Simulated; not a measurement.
# PbSe, r2SCAN: a self-consistent calculation at fixed positions

Program: an electronic-structure code (development build), plane waves with its own PAW datasets. The cell is a known structure type with other elements put in, then strained and with its atoms displaced. It was generated, and needn't be a real material.

## Input

Lengths are in Å, energies in eV and positions fractional. Keys for the starting density, mixing and convergence are left out.

```yaml
crystal:
  lattice:
    - [-0.038852, 3.102546, 2.986105]
    - [3.070928, -0.034982, 2.982236]
    - [3.044543, 3.072292, -0.008597]
  atoms:
    - { symbol: Pb, position: [0.922193, 0.940854, 0.108748] }
    - { symbol: Se, position: [0.514653, 0.429314, 0.445562] }
kpoints:
  mp_grid: { grid: [5, 5, 5], shift: [0.0, 0.0, 0.5] }
magnetization:
  spin_polarized: false
scf:
  occupations: { method: fermi_dirac }
  lower_state_search: "off"
hamiltonian:
  pseudopotentials: { kind: paw }
  xc: r2scan
basis:
  ecutwfc: 500
```

## Result

- Free energy: -17399.9215 eV per cell, -8699.9607 eV per atom (its zero depends on the PAW datasets)
- Energy extrapolated to zero smearing: -17399.9214 eV per cell
- Valence electrons: 30
- k-points at the start of the run: 63
- Spin: not polarised

Electrons near each atom are the smooth valence density's integral over a sphere (radii in Å: Pb 1.40, Se 1.40). The spheres may overlap, only waves up to 11 Å⁻¹ are summed, and the values aren't ionic charges.

| Atom | Electrons |
|---|---|
| Pb 1 | 11.98 |
| Se 2 | 15.12 |

Long-wave Fourier components of the smooth valence density, as its integral over the cell times exp(-iG·r), in electrons:

| h k l | d, Å | Re | Im |
|---|---|---|---|
| 1 0 0 | 3.555 | -4.31 | 5.16 |
| 0 1 0 | 3.549 | -2.81 | -2.03 |
| 0 0 1 | 3.511 | -4.55 | -9.40 |
| 1 1 1 | 3.497 | -0.74 | -6.12 |
| 1 0 1 | 3.104 | 18.5 | 1.29 |
| 0 1 1 | 3.077 | 15.1 | 5.63 |
| 1 1 0 | 2.988 | 15.1 | 9.39 |
| 1 -1 0 | 2.209 | 12.4 | -3.80 |
| 1 1 2 | 2.163 | 8.55 | 4.83 |
| 0 1 -1 | 2.155 | 10.7 | 5.10 |
| 2 1 1 | 2.151 | 10.7 | 7.72 |
| 1 0 -1 | 2.148 | 9.41 | 0.94 |
| 1 2 1 | 2.139 | 7.56 | 10.0 |
| 1 -1 1 | 1.875 | -3.85 | -0.64 |

This state isn't known to be the ground state.
